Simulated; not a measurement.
# Pt4Si4Y2, r2SCAN: a self-consistent calculation at fixed positions

Program: an electronic-structure code (development build), plane waves with its own PAW datasets. The cell is a known structure type with other elements put in, then strained and with its atoms displaced. It was generated, and needn't be a real material.

## Input

Lengths are in Å, energies in eV and positions fractional. Keys for the starting density, mixing and convergence are left out.

```yaml
crystal:
  lattice:
    - [4.183357, -0.018332, 0.005205]
    - [-0.018332, 4.193257, -0.014346]
    - [0.012211, -0.033655, 9.908045]
  atoms:
    - { symbol: Pt, position: [0.998823, 0.990179, 0.001133] }
    - { symbol: Pt, position: [0.463445, 0.471683, 0.003108] }
    - { symbol: Si, position: [0.008199, 0.006979, 0.50306] }
    - { symbol: Si, position: [0.51714, 0.492774, 0.485373] }
    - { symbol: Pt, position: [0.975885, 0.491943, 0.383585] }
    - { symbol: Pt, position: [0.50042, 0.009329, 0.628187] }
    - { symbol: Si, position: [0.98087, 0.484065, 0.134254] }
    - { symbol: Si, position: [0.488723, 0.980776, 0.859172] }
    - { symbol: "Y", position: [0.99112, 0.499713, 0.740451] }
    - { symbol: "Y", position: [0.504488, 0.98616, 0.267096] }
kpoints:
  mp_grid: { grid: [4, 4, 2], shift: [0.5, 0.5, 0.0] }
magnetization:
  spin_polarized: false
scf:
  occupations: { method: fermi_dirac, width: 0.0207 }
  lower_state_search: "off"
hamiltonian:
  pseudopotentials: { kind: paw }
  xc: r2scan
basis:
  ecutwfc: 500
```

## Result

- Free energy: -60433.8362 eV per cell, -6043.3836 eV per atom (its zero depends on the PAW datasets)
- Energy extrapolated to zero smearing: -60433.8294 eV per cell
- Valence electrons: 110
- k-points at the start of the run: 16
- Spin: not polarised

Electrons near each atom are the smooth valence density's integral over a sphere (radii in Å: Pt 1.40, Si 1.40, Y 1.40). The spheres may overlap, only waves up to 11 Å⁻¹ are summed, and the values aren't ionic charges.

| Atom | Electrons |
|---|---|
| Pt 1 | 17.18 |
| Pt 2 | 17.18 |
| Si 3 | 3.83 |
| Si 4 | 3.99 |
| Pt 5 | 17.58 |
| Pt 6 | 17.44 |
| Si 7 | 3.75 |
| Si 8 | 3.79 |
| Y 9 | 8.79 |
| Y 10 | 8.82 |

Long-wave Fourier components of the smooth valence density, as the integral over the cell of the density times exp(-iG·r), in electrons:

| h k l | d, Å | Re | Im |
|---|---|---|---|
| 0 0 1 | 9.908 | 5.50 | 0.34 |
| 0 0 2 | 4.954 | 19.0 | 0.20 |
| 0 1 0 | 4.193 | 0.17 | -2.64 |
| 1 0 0 | 4.183 | 0.17 | -0.08 |
| 0 1 -1 | 3.871 | 0.14 | -8.53 |
| 1 0 1 | 3.857 | 1.52 | -11.8 |
| 0 1 1 | 3.852 | 0.83 | 7.79 |
| 1 0 -1 | 3.850 | -1.23 | 2.83 |
| 0 0 3 | 3.303 | 37.3 | -3.40 |
| 0 1 -2 | 3.211 | -0.98 | 16.7 |
| 1 0 2 | 3.200 | 0.47 | 15.7 |
| 1 0 -2 | 3.192 | 3.67 | -21.2 |
| 0 1 2 | 3.190 | -2.07 | -20.5 |
| 1 -1 0 | 2.974 | -10.1 | -1.57 |

This state isn't known to be the ground state.
